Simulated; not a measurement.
# Ca7I2Tl3, r2SCAN: a self-consistent calculation at fixed positions

Program: an electronic-structure code (development build), plane waves with its own PAW datasets. The cell is a known structure type with other elements put in, at an estimated volume. It was generated, and needn't be a real material.

## Input

Lengths are in Å, energies in eV and positions fractional. Keys for the starting density, mixing and convergence are left out.

```yaml
crystal:
  lattice:
    - [5.340979, 0.0, 0.0]
    - [2.67049, -13.494311, 0.0]
    - [0.0, 0.0, -5.319179]
  atoms:
    - { symbol: Ca, position: [0.0, 0.0, 0.0] }
    - { symbol: I, position: [0.1027, 0.7946, 0.0] }
    - { symbol: I, position: [0.8973, 0.2054, 0.0] }
    - { symbol: Ca, position: [0.40004, 0.19992, 0.0] }
    - { symbol: Ca, position: [0.59996, 0.80008, 0.0] }
    - { symbol: Ca, position: [0.1982, 0.6036, 0.0] }
    - { symbol: Ca, position: [0.8018, 0.3964, 0.0] }
    - { symbol: Tl, position: [0.29317, 0.41366, 0.5] }
    - { symbol: Tl, position: [0.70683, 0.58634, 0.5] }
    - { symbol: Tl, position: [0.5, 0.0, 0.5] }
    - { symbol: Ca, position: [0.0998, 0.8004, 0.5] }
    - { symbol: Ca, position: [0.9002, 0.1996, 0.5] }
kpoints:
  mp_grid: { grid: [4, 2, 4], shift: [0.5, 0.5, 0.5] }
magnetization:
  spin_polarized: false
scf:
  occupations: { method: fermi_dirac }
  lower_state_search: "off"
hamiltonian:
  pseudopotentials: { kind: paw }
  xc: r2scan
basis:
  ecutwfc: 500
```

## Result

- Free energy: -62183.2405 eV per cell, -5181.9367 eV per atom (its zero depends on the PAW datasets)
- Energy extrapolated to zero smearing: -62183.1123 eV per cell
- Valence electrons: 143
- k-points at the start of the run: 8
- Spin: not polarised

Electrons near each atom are the smooth valence density's integral over a sphere (radii in Å: Ca 1.40, I 1.40, Tl 1.40). The spheres may overlap, only waves up to 11 Å⁻¹ are summed, and the values aren't ionic charges.

| Atom | Electrons |
|---|---|
| Ca 1 | 8.53 |
| I 2 | 15.58 |
| I 3 | 15.58 |
| Ca 4 | 8.61 |
| Ca 5 | 8.61 |
| Ca 6 | 8.49 |
| Ca 7 | 8.49 |
| Tl 8 | 11.22 |
| Tl 9 | 11.22 |
| Tl 10 | 11.23 |
| Ca 11 | 8.62 |
| Ca 12 | 8.62 |

Long-wave Fourier components of the smooth valence density, as its integral over the cell times exp(-iG·r), in electrons:

| h k l | d, Å | Re | Im |
|---|---|---|---|
| 0 1 0 | 13.494 | 6.42 | 0.00 |
| 0 2 0 | 6.747 | -17.9 | 0.00 |
| 0 0 1 | 5.319 | 20.1 | 0.00 |
| 1 0 0 | 5.239 | 19.0 | 0.00 |
| 1 1 0 | 5.239 | 19.0 | 0.00 |
| 0 1 1 | 4.949 | 10.2 | 0.00 |
| 0 1 -1 | 4.949 | 10.2 | 0.00 |
| 1 -1 0 | 4.593 | -9.73 | 0.00 |
| 1 2 0 | 4.593 | -9.73 | 0.00 |
| 0 3 0 | 4.498 | -19.6 | 0.00 |
| 0 2 1 | 4.177 | -28.7 | 0.00 |
| 0 2 -1 | 4.177 | -28.7 | 0.00 |
| 1 3 0 | 3.796 | -29.7 | 0.00 |
| 1 -2 0 | 3.796 | -29.7 | 0.00 |

This state isn't known to be the ground state.
